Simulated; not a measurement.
# S3, PBE: a self-consistent calculation at fixed positions

Program: an electronic-structure code (development build), plane waves with its own PAW datasets. The cell is a known structure type with other elements put in, then strained and with its atoms displaced. It was generated, and needn't be a real material.

## Input

Lengths are in Å, energies in eV and positions fractional. Keys for the starting density, mixing and convergence are left out.

```yaml
crystal:
  lattice:
    - [4.087132, 0.017664, -0.016587]
    - [-2.028264, 3.668458, -0.006231]
    - [-0.01885, -0.01906, 4.82944]
  atoms:
    - { symbol: S, position: [0.268873, 0.002855, 0.116626] }
    - { symbol: S, position: [0.990839, 0.16737, 0.829575] }
    - { symbol: S, position: [0.789014, 0.771723, 0.494197] }
kpoints:
  mp_grid: { grid: [5, 5, 4], shift: [0.0, 0.0, 0.0] }
magnetization:
  spin_polarized: false
scf:
  occupations: { method: gaussian, width: 0.0153 }
  lower_state_search: "off"
hamiltonian:
  pseudopotentials: { kind: paw }
  xc: pbe
basis:
  ecutwfc: 420
```

## Result

- Free energy: -2705.3647 eV per cell, -901.7882 eV per atom (its zero depends on the PAW datasets)
- Energy extrapolated to zero smearing: -2705.3647 eV per cell
- Valence electrons: 18
- k-points at the start of the run: 51
- Spin: not polarised

Electrons near each atom are the smooth valence density's integral over a sphere (radii in Å: S 1.32). The spheres may overlap, only waves up to 11 Å⁻¹ are summed, and the values aren't ionic charges.

| Atom | Electrons |
|---|---|
| S 1 | 5.16 |
| S 2 | 5.30 |
| S 3 | 5.11 |

Long-wave Fourier components of the smooth valence density, as its integral over the cell times exp(-iG·r), in electrons:

| h k l | d, Å | Re | Im |
|---|---|---|---|
| 0 0 1 | 4.829 | 0.91 | 0.71 |
| 0 1 0 | 3.677 | 5.38 | 0.39 |
| 1 0 0 | 3.585 | 3.62 | 0.10 |
| 1 -1 0 | 3.560 | 4.26 | -0.68 |
| 0 1 -1 | 2.937 | 0.22 | -2.78 |
| 0 1 1 | 2.915 | 3.83 | -3.99 |
| 1 0 -1 | 2.894 | 1.93 | -6.27 |
| 1 -1 -1 | 2.870 | 1.34 | -1.44 |
| 1 0 1 | 2.864 | -1.21 | -1.67 |
| 1 -1 1 | 2.861 | -5.30 | 0.46 |
| 0 0 2 | 2.415 | 0.95 | -0.14 |
| 1 1 0 | 2.110 | -0.59 | -1.29 |
| 1 -2 0 | 2.095 | -0.53 | -0.89 |
| 2 -1 0 | 2.043 | -0.31 | 1.70 |

This state isn't known to be the ground state.
